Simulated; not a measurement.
# Ag2Be4, a composed functional: a self-consistent calculation at fixed positions

Program: an electronic-structure code (development build), plane waves with its own PAW datasets. The cell is strained, with displaced atoms. It was generated, and needn't be a real material.

## Input

Lengths are in Å, energies in eV and positions fractional. Keys for the starting density, mixing and convergence are left out.

```yaml
crystal:
  lattice:
    - [-0.021928, 3.129791, 3.165569]
    - [3.135471, -0.037774, 3.181415]
    - [3.200606, 3.210773, -0.10291]
  atoms:
    - { symbol: Ag, position: [0.01282, 0.9986, 0.997516] }
    - { symbol: Ag, position: [0.256966, 0.23857, 0.246355] }
    - { symbol: Be, position: [0.621768, 0.633442, 0.6187] }
    - { symbol: Be, position: [0.133886, 0.621807, 0.614696] }
    - { symbol: Be, position: [0.626465, 0.622307, 0.125816] }
    - { symbol: Be, position: [0.631551, 0.122279, 0.615299] }
kpoints:
  mp_grid: { grid: [5, 5, 5], shift: [0.5, 0.0, 0.0] }
magnetization:
  spin_polarized: false
scf:
  occupations: { method: fermi_dirac }
  lower_state_search: "off"
hamiltonian:
  pseudopotentials: { kind: paw }
  xc: { exchange: { rpw86: 0.31, pbe: 0.69 }, correlation: pbesol }
basis:
  ecutwfc: 420
```

## Result

- Free energy: -15602.1955 eV per cell, -2600.3659 eV per atom (its zero depends on the PAW datasets)
- Energy extrapolated to zero smearing: -15602.1818 eV per cell
- Valence electrons: 46
- k-points at the start of the run: 63
- Spin: not polarised

Electrons near each atom are the smooth valence density's integral over a sphere (radii in Å: Ag 1.40, Be 1.31). The spheres may overlap, only waves up to 11 Å⁻¹ are summed, and the values aren't ionic charges.

| Atom | Electrons |
|---|---|
| Ag 1 | 18.33 |
| Ag 2 | 18.33 |
| Be 3 | 2.11 |
| Be 4 | 2.11 |
| Be 5 | 2.09 |
| Be 6 | 2.11 |

Long-wave Fourier components of the smooth valence density, as its integral over the cell times exp(-iG·r), in electrons:

| h k l | d, Å | Re | Im |
|---|---|---|---|
| 0 0 1 | 3.788 | 13.3 | -13.0 |
| 0 1 0 | 3.686 | 14.1 | -12.8 |
| 1 0 0 | 3.663 | 12.3 | -14.1 |
| 1 1 1 | 3.630 | 12.2 | 12.1 |
| 1 1 0 | 3.222 | 0.00 | -1.32 |
| 1 0 1 | 3.187 | 0.04 | -0.59 |
| 0 1 1 | 3.178 | 0.04 | -0.93 |
| 0 1 -1 | 2.309 | 19.9 | 0.38 |
| 1 0 -1 | 2.294 | 19.7 | -1.61 |
| 1 1 2 | 2.265 | 19.5 | 0.36 |
| 1 -1 0 | 2.236 | 19.1 | -1.92 |
| 1 2 1 | 2.233 | 19.1 | 0.73 |
| 2 1 1 | 2.226 | 19.0 | -1.22 |
| 1 1 -1 | 1.976 | 8.18 | -8.88 |

This state isn't known to be the ground state.
